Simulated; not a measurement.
# TlBiS2, r2SCAN: a self-consistent calculation at fixed positions

Program: an electronic-structure code (development build), plane waves with its own PAW datasets. The cell is strained, with displaced atoms. It was generated, and needn't be a real material.

## Input

Lengths are in Å, energies in eV and positions fractional. Keys for the starting density, mixing and convergence are left out.

```yaml
crystal:
  lattice:
    - [2.029982, 3.438841, -0.008697]
    - [-2.24567, 3.563369, -0.003005]
    - [0.061785, -2.346072, 6.947775]
  atoms:
    - { symbol: Tl, position: [0.489328, 0.503635, 0.498023] }
    - { symbol: Bi, position: [0.007445, 0.00808, 0.996915] }
    - { symbol: S, position: [0.274209, 0.251211, 0.772938] }
    - { symbol: S, position: [0.72882, 0.73811, 0.212072] }
kpoints:
  mp_grid: { grid: [5, 5, 3], shift: [0.0, 0.0, 0.0] }
magnetization:
  spin_polarized: false
scf:
  occupations: { method: fermi_dirac, width: 0.0513 }
hamiltonian:
  pseudopotentials: { kind: paw }
  xc: r2scan
basis:
  ecutwfc: 500
```

## Result

- Free energy: -25683.0806 eV per cell, -6420.7702 eV per atom (its zero depends on the PAW datasets)
- Energy extrapolated to zero smearing: -25683.0800 eV per cell
- Valence electrons: 40
- k-points at the start of the run: 38
- Spin: not polarised

Electrons near each atom are the smooth valence density's integral over a sphere (radii in Å: Tl 1.40, Bi 1.40, S 1.32). The spheres may overlap, only waves up to 11 Å⁻¹ are summed, and the values aren't ionic charges.

| Atom | Electrons |
|---|---|
| Tl 1 | 11.20 |
| Bi 2 | 12.61 |
| S 3 | 5.27 |
| S 4 | 5.27 |

Long-wave Fourier components of the smooth valence density, as the integral over the cell of the density times exp(-iG·r), in electrons:

| h k l | d, Å | Re | Im |
|---|---|---|---|
| 0 0 1 | 6.944 | 3.58 | 0.21 |
| 0 1 0 | 3.687 | 0.77 | -0.29 |
| 0 1 -1 | 3.524 | 10.5 | -0.83 |
| 1 0 0 | 3.498 | 0.07 | -0.94 |
| 0 0 2 | 3.472 | 10.9 | -0.02 |
| 1 1 -1 | 3.450 | 0.89 | -1.27 |
| 1 0 -1 | 3.365 | 10.2 | 0.20 |
| 1 1 0 | 3.311 | 10.1 | -0.65 |
| 0 1 1 | 3.042 | 20.3 | 0.12 |
| 1 0 1 | 2.928 | 19.2 | 0.51 |
| 1 1 -2 | 2.908 | 19.1 | -1.24 |
| 0 1 -2 | 2.784 | -0.73 | -0.24 |
| 1 0 -2 | 2.708 | -0.24 | -0.74 |
| 1 1 1 | 2.674 | -0.74 | -1.00 |

This state isn't known to be the ground state.
